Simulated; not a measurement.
# BaMn2O3, PBE: a self-consistent calculation at fixed positions

Program: an electronic-structure code (development build), plane waves with its own PAW datasets. The cell is strained, with displaced atoms. It was generated, and needn't be a real material.

## Input

Lengths are in Å, energies in eV and positions fractional. Keys for the starting density, mixing and convergence are left out.

```yaml
crystal:
  lattice:
    - [-0.046206, 0.029402, 3.590171]
    - [-0.030593, -4.496126, -0.036298]
    - [5.861461, 2.271619, -1.848269]
  atoms:
    - { symbol: Ba, position: [0.497831, 0.022905, 0.973358] }
    - { symbol: Mn, position: [0.125745, 0.614081, 0.353272], spin: 4.5 }
    - { symbol: Mn, position: [0.793055, 0.295751, 0.613845], spin: 4.5 }
    - { symbol: O, position: [0.256865, 0.190959, 0.412112] }
    - { symbol: O, position: [0.852029, 0.757886, 0.572255] }
    - { symbol: O, position: [0.004008, 0.568391, 0.03119] }
kpoints:
  mp_grid: { grid: [5, 4, 3], shift: [0.5, 0.5, 0.5] }
magnetization:
  spin_polarized: true
scf:
  occupations: { method: fermi_dirac, width: 0.0152 }
hamiltonian:
  pseudopotentials: { kind: paw }
  xc: pbe
basis:
  ecutwfc: 420
```

## Result

- Free energy: -15451.5563 eV per cell, -2575.2594 eV per atom (its zero depends on the PAW datasets)
- Energy extrapolated to zero smearing: -15451.5563 eV per cell
- Valence electrons: 58
- k-points at the start of the run: 30
- Spin: collinear
- Total spin moment of the cell: about 0.0 μB

Electrons near each atom are the smooth valence density's integral over a sphere (radii in Å: Ba 1.40, Mn 1.40, O 0.95). The spheres may overlap, only waves up to 11 Å⁻¹ are summed, and the values aren't ionic charges. The spin moments are the program's own, from other spheres that don't overlap.

| Atom | Electrons | Spin moment, μB |
|---|---|---|
| Ba 1 | 7.38 | 0.01 |
| Mn 2 | 14.52 | 3.57 |
| Mn 3 | 14.17 | -3.67 |
| O 4 | 5.63 | -0.04 |
| O 5 | 5.64 | 0.04 |
| O 6 | 5.59 | 0.03 |

Long-wave Fourier components of the smooth valence density, as its integral over the cell times exp(-iG·r), in electrons:

| h k l | d, Å | Re | Im |
|---|---|---|---|
| 0 0 1 | 5.821 | -15.3 | -2.30 |
| 0 1 -1 | 4.213 | -2.75 | -1.17 |
| 0 1 0 | 4.175 | -9.77 | -1.83 |
| 1 0 -1 | 3.454 | 8.80 | 1.72 |
| 1 0 0 | 3.406 | 14.1 | 1.66 |
| 0 1 -2 | 2.958 | 9.89 | -0.41 |
| 0 1 1 | 2.918 | 12.4 | 9.03 |
| 0 0 2 | 2.911 | 10.6 | -0.48 |
| 1 -1 0 | 2.828 | -19.4 | -5.83 |
| 1 1 -1 | 2.782 | -15.8 | -8.05 |
| 1 0 -2 | 2.669 | -20.8 | 3.80 |
| 1 0 1 | 2.602 | -21.4 | -6.11 |
| 1 -1 -1 | 2.555 | 0.05 | 0.03 |
| 1 1 -2 | 2.538 | 2.27 | 8.48 |

This state isn't known to be the ground state.
